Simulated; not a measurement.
# Ag5I5, PBE: a self-consistent calculation at fixed positions

Program: an electronic-structure code (development build), plane waves with its own PAW datasets. The cell is a slab in vacuum. It was generated, and needn't be a real material.

## Input

Lengths are in Å, energies in eV and positions fractional. Keys for the starting density, mixing and convergence are left out.

```yaml
crystal:
  lattice:
    - [4.490308, 0.0, 0.0]
    - [-0.038396, 4.380535, 0.0]
    - [0.0, 0.0, 29.406515]
  atoms:
    - { symbol: Ag, position: [0.021881, 0.00293, 0.036261] }
    - { symbol: Ag, position: [0.038108, 0.964943, 0.181949] }
    - { symbol: Ag, position: [0.024742, 0.996823, 0.349558] }
    - { symbol: Ag, position: [0.003154, 0.060601, 0.480517] }
    - { symbol: Ag, position: [0.988814, 0.0926, 0.631743] }
    - { symbol: I, position: [0.615818, 0.507563, 0.111768] }
    - { symbol: I, position: [0.579411, 0.53893, 0.257506] }
    - { symbol: I, position: [0.540394, 0.586921, 0.424081] }
    - { symbol: I, position: [0.587573, 0.549701, 0.54983] }
    - { symbol: I, position: [0.531269, 0.514099, 0.720859] }
kpoints:
  mp_grid: { grid: [4, 4, 1], shift: [0.0, 0.5, 0.0] }
magnetization:
  spin_polarized: false
scf:
  occupations: { method: fermi_dirac }
  lower_state_search: "off"
hamiltonian:
  pseudopotentials: { kind: paw }
  xc: pbe
basis:
  ecutwfc: 420
```

## Result

- Free energy: -75511.8578 eV per cell, -7551.1858 eV per atom (its zero depends on the PAW datasets)
- Energy extrapolated to zero smearing: -75511.7795 eV per cell
- Valence electrons: 180
- k-points at the start of the run: 8
- Spin: not polarised

Electrons near each atom are the smooth valence density's integral over a sphere (radii in Å: Ag 1.40, I 1.40). The spheres may overlap, only waves up to 11 Å⁻¹ are summed, and the values aren't ionic charges.

| Atom | Electrons |
|---|---|
| Ag 1 | 17.69 |
| Ag 2 | 17.65 |
| Ag 3 | 17.64 |
| Ag 4 | 17.67 |
| Ag 5 | 17.63 |
| I 6 | 14.98 |
| I 7 | 14.99 |
| I 8 | 14.99 |
| I 9 | 15.00 |
| I 10 | 14.93 |

Long-wave Fourier components of the smooth valence density, as its integral over the cell times exp(-iG·r), in electrons:

| h k l | d, Å | Re | Im |
|---|---|---|---|
| 0 0 1 | 29.407 | -38.4 | -38.9 |
| 0 0 2 | 14.703 | 8.76 | -35.5 |
| 0 0 3 | 9.802 | 1.97 | -21.8 |
| 0 0 4 | 7.352 | 4.30 | 6.38 |
| 0 0 5 | 5.881 | -1.85 | -8.74 |
| 0 0 6 | 4.901 | 2.12 | -13.1 |
| 1 0 0 | 4.490 | 18.3 | 20.6 |
| 1 0 1 | 4.439 | 6.07 | -18.6 |
| 1 0 -1 | 4.439 | 1.57 | 6.22 |
| 0 1 0 | 4.380 | 10.6 | 5.00 |
| 0 1 1 | 4.333 | 17.1 | -9.64 |
| 0 1 -1 | 4.333 | -9.03 | 14.8 |
| 1 0 2 | 4.294 | 27.9 | -4.64 |
| 1 0 -2 | 4.294 | 8.13 | 6.93 |

This state isn't known to be the ground state.
